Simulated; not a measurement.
# Mn4Te2F6, r2SCAN +U: a self-consistent calculation at fixed positions

Program: an electronic-structure code (development build), plane waves with its own PAW datasets. The cell is a known structure type with other elements put in, at an estimated volume. It was generated, and needn't be a real material.

## Input

Lengths are in Å, energies in eV and positions fractional. Keys for the starting density, mixing and convergence are left out.

```yaml
crystal:
  lattice:
    - [5.62021441, 0.0, 0.0]
    - [0.0, 9.97640014, 0.0]
    - [0.0, 0.0, 3.53645224]
  atoms:
    - { symbol: Mn, position: [0.1907, 0.5528, 0.0] }
    - { symbol: Mn, position: [0.8093, 0.4472, 0.0] }
    - { symbol: Mn, position: [0.8093, 0.0528, 0.0] }
    - { symbol: Mn, position: [0.1907, 0.9472, 0.0] }
    - { symbol: Te, position: [0.4452, 0.25, 0.4991] }
    - { symbol: Te, position: [0.5548, 0.75, 0.4991] }
    - { symbol: F, position: [0.501, 0.13, 0.878] }
    - { symbol: F, position: [0.499, 0.87, 0.878] }
    - { symbol: F, position: [0.499, 0.63, 0.878] }
    - { symbol: F, position: [0.501, 0.37, 0.878] }
    - { symbol: F, position: [0.734, 0.25, 0.438] }
    - { symbol: F, position: [0.266, 0.75, 0.438] }
kpoints:
  mp_grid: { grid: [3, 2, 5], shift: [0.5, 0.5, 0.5] }
magnetization:
  spin_polarized: false
scf:
  occupations: { method: fermi_dirac, width: 0.1479 }
  lower_state_search: "off"
hamiltonian:
  pseudopotentials: { kind: paw }
  xc: r2scan
  hubbard:
    projectors: all-electron-ortho-atomic
    sites: [{ species: Mn, l: d, u_eff: 3.58 }]
basis:
  ecutwfc: 500
```

## Result

- Free energy: -34425.7989 eV per cell, -2868.8166 eV per atom (its zero depends on the PAW datasets)
- Energy extrapolated to zero smearing: -34425.6496 eV per cell
- Valence electrons: 134
- k-points at the start of the run: 6
- Spin: not polarised

Electrons near each atom are the smooth valence density's integral over a sphere (radii in Å: Mn 1.40, Te 1.40, F 0.96). The spheres may overlap, only waves up to 11 Å⁻¹ are summed, and the values aren't ionic charges.

| Atom | Electrons |
|---|---|
| Mn 1 | 14.26 |
| Mn 2 | 14.26 |
| Mn 3 | 14.26 |
| Mn 4 | 14.26 |
| Te 5 | 15.77 |
| Te 6 | 15.77 |
| F 7 | 6.92 |
| F 8 | 6.92 |
| F 9 | 6.92 |
| F 10 | 6.92 |
| F 11 | 7.00 |
| F 12 | 7.00 |

Eigenvalues of the Hubbard occupation matrices (for one spin):

- Mn 1 3d: 0.02 0.04 0.93 0.96 0.97
- Mn 2 3d: 0.02 0.04 0.93 0.96 0.97
- Mn 3 3d: 0.02 0.04 0.93 0.96 0.97
- Mn 4 3d: 0.02 0.04 0.93 0.96 0.97

Long-wave Fourier components of the smooth valence density, as its integral over the cell times exp(-iG·r), in electrons:

| h k l | d, Å | Re | Im |
|---|---|---|---|
| 1 0 0 | 5.620 | -32.2 | 0.00 |
| 0 2 0 | 4.988 | 1.60 | 0.00 |
| 1 1 0 | 4.897 | 19.5 | 0.00 |
| 1 -1 0 | 4.897 | -19.5 | 0.00 |
| 1 2 0 | 3.731 | 36.6 | 0.00 |
| 1 -2 0 | 3.731 | 36.6 | 0.00 |
| 0 0 1 | 3.537 | 30.1 | 11.2 |
| 1 0 1 | 2.993 | 18.2 | -14.3 |
| 1 0 -1 | 2.993 | 18.2 | 14.3 |
| 0 2 1 | 2.885 | 58.8 | 3.38 |
| 0 2 -1 | 2.885 | 58.8 | -3.38 |
| 1 1 1 | 2.867 | 8.90 | -3.64 |
| 1 1 -1 | 2.867 | 8.90 | 3.64 |
| 1 -1 1 | 2.867 | -8.90 | 3.64 |

A later search on this cell and these settings reached a state 11 meV per atom lower, so the state above isn't the ground state.
